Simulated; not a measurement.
# Ba2Au3S4, PBE: a self-consistent calculation at fixed positions

Program: an electronic-structure code (development build), plane waves with its own PAW datasets. The cell is a crystal's, with a point defect. It was generated, and needn't be a real material.

## Input

Lengths are in Å, energies in eV and positions fractional. Keys for the starting density, mixing and convergence are left out.

```yaml
crystal:
  lattice:
    - [-0.022562, 6.359235, 0.026054]
    - [6.387727, -0.022562, -0.033723]
    - [3.216326, 3.142267, -6.35442]
  atoms:
    - { symbol: Ba, position: [0.372084, 0.636943, 0.746121] }
    - { symbol: Ba, position: [0.627922, 0.374635, 0.265065] }
    - { symbol: Au, position: [0.980238, 0.525231, 0.499248] }
    - { symbol: Au, position: [0.997314, 0.004821, 0.533283] }
    - { symbol: Au, position: [0.991926, 0.004503, 0.010344] }
    - { symbol: S, position: [0.127412, 0.363896, 0.241846] }
    - { symbol: S, position: [0.385245, 0.130563, 0.725078] }
    - { symbol: S, position: [0.871685, 0.625688, 0.77006] }
    - { symbol: S, position: [0.637378, 0.879549, 0.262032] }
kpoints:
  mp_grid: { grid: [3, 3, 3], shift: [0.5, 0.0, 0.5] }
magnetization:
  spin_polarized: false
scf:
  occupations: { method: fermi_dirac }
  lower_state_search: "off"
hamiltonian:
  pseudopotentials: { kind: paw }
  xc: pbe
basis:
  ecutwfc: 420
```

## Result

- Free energy: -54963.3368 eV per cell, -6107.0374 eV per atom (its zero depends on the PAW datasets)
- Energy extrapolated to zero smearing: -54963.2484 eV per cell
- Valence electrons: 101
- k-points at the start of the run: 14
- Spin: not polarised

Electrons near each atom are the smooth valence density's integral over a sphere (radii in Å: Ba 1.40, Au 1.40, S 1.32). The spheres may overlap, only waves up to 11 Å⁻¹ are summed, and the values aren't ionic charges.

| Atom | Electrons |
|---|---|
| Ba 1 | 7.36 |
| Ba 2 | 7.38 |
| Au 3 | 17.82 |
| Au 4 | 17.99 |
| Au 5 | 17.93 |
| S 6 | 5.44 |
| S 7 | 5.28 |
| S 8 | 5.59 |
| S 9 | 5.45 |

Long-wave Fourier components of the smooth valence density, as its integral over the cell times exp(-iG·r), in electrons:

| h k l | d, Å | Re | Im |
|---|---|---|---|
| 0 0 1 | 6.350 | -17.7 | 2.27 |
| 0 1 1 | 5.731 | 5.43 | 0.66 |
| 1 0 0 | 5.705 | 39.3 | 3.65 |
| 0 1 0 | 5.682 | 7.46 | 1.51 |
| 1 0 1 | 5.668 | -4.03 | 0.39 |
| 1 -1 0 | 4.522 | 15.5 | -2.38 |
| 1 1 1 | 4.491 | 15.1 | 2.18 |
| 1 -1 -1 | 3.707 | 8.84 | 3.50 |
| 1 1 2 | 3.669 | 16.5 | -6.20 |
| 1 1 0 | 3.664 | 8.93 | 0.72 |
| 1 -1 1 | 3.661 | 17.7 | 5.78 |
| 0 1 2 | 3.546 | 16.5 | -7.01 |
| 1 0 -1 | 3.537 | -17.8 | -2.53 |
| 0 1 -1 | 3.512 | 19.1 | -3.34 |

This state isn't known to be the ground state.
